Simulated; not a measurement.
# BiAlF4, PBE: a self-consistent calculation at fixed positions

Program: an electronic-structure code (development build), plane waves with its own PAW datasets. The cell is a crystal's, with a point defect. It was generated, and needn't be a real material.

## Input

Lengths are in Å, energies in eV and positions fractional. Keys for the starting density, mixing and convergence are left out.

```yaml
crystal:
  lattice:
    - [3.769396, 0.018877, 0.010024]
    - [0.018877, 3.74325, 0.023027]
    - [0.017637, 0.040518, 6.598465]
  atoms:
    - { symbol: Bi, position: [0.479701, 0.515311, 0.525611] }
    - { symbol: Al, position: [0.000623, 0.991086, 0.985757] }
    - { symbol: F, position: [0.521854, 0.006309, 0.995701] }
    - { symbol: F, position: [0.998244, 0.493462, 0.981994] }
    - { symbol: F, position: [0.975859, 0.008256, 0.287994] }
    - { symbol: F, position: [0.036443, 0.042349, 0.674571] }
kpoints:
  mp_grid: { grid: [5, 5, 3], shift: [0.5, 0.5, 0.5] }
magnetization:
  spin_polarized: false
scf:
  occupations: { method: fermi_dirac }
  lower_state_search: "off"
hamiltonian:
  pseudopotentials: { kind: paw }
  xc: pbe
basis:
  ecutwfc: 420
```

## Result

- Free energy: -16170.8184 eV per cell, -2695.1364 eV per atom (its zero depends on the PAW datasets)
- Energy extrapolated to zero smearing: -16170.7640 eV per cell
- Valence electrons: 46
- k-points at the start of the run: 38
- Spin: not polarised

Electrons near each atom are the smooth valence density's integral over a sphere (radii in Å: Bi 1.40, Al 1.40, F 0.96). The spheres may overlap, only waves up to 11 Å⁻¹ are summed, and the values aren't ionic charges.

| Atom | Electrons |
|---|---|
| Bi 1 | 12.52 |
| Al 2 | 3.19 |
| F 3 | 6.78 |
| F 4 | 6.78 |
| F 5 | 6.66 |
| F 6 | 6.65 |

Long-wave Fourier components of the smooth valence density, as its integral over the cell times exp(-iG·r), in electrons:

| h k l | d, Å | Re | Im |
|---|---|---|---|
| 0 0 1 | 6.598 | -1.99 | 2.53 |
| 1 0 0 | 3.769 | 3.19 | -0.74 |
| 0 1 0 | 3.743 | 3.11 | -1.42 |
| 0 0 2 | 3.299 | 11.5 | -3.07 |
| 1 0 1 | 3.280 | 7.07 | 0.92 |
| 0 1 1 | 3.273 | 5.93 | -2.99 |
| 1 0 -1 | 3.265 | 2.86 | 3.73 |
| 0 1 -1 | 3.239 | 4.04 | 1.98 |
| 1 1 0 | 2.669 | 6.38 | -1.03 |
| 1 -1 0 | 2.643 | 6.61 | 3.38 |
| 0 1 2 | 2.490 | -13.5 | 0.75 |
| 1 0 2 | 2.489 | -14.5 | 1.16 |
| 1 1 1 | 2.485 | -16.2 | 0.77 |
| 1 0 -2 | 2.476 | -11.5 | -1.21 |

This state isn't known to be the ground state.
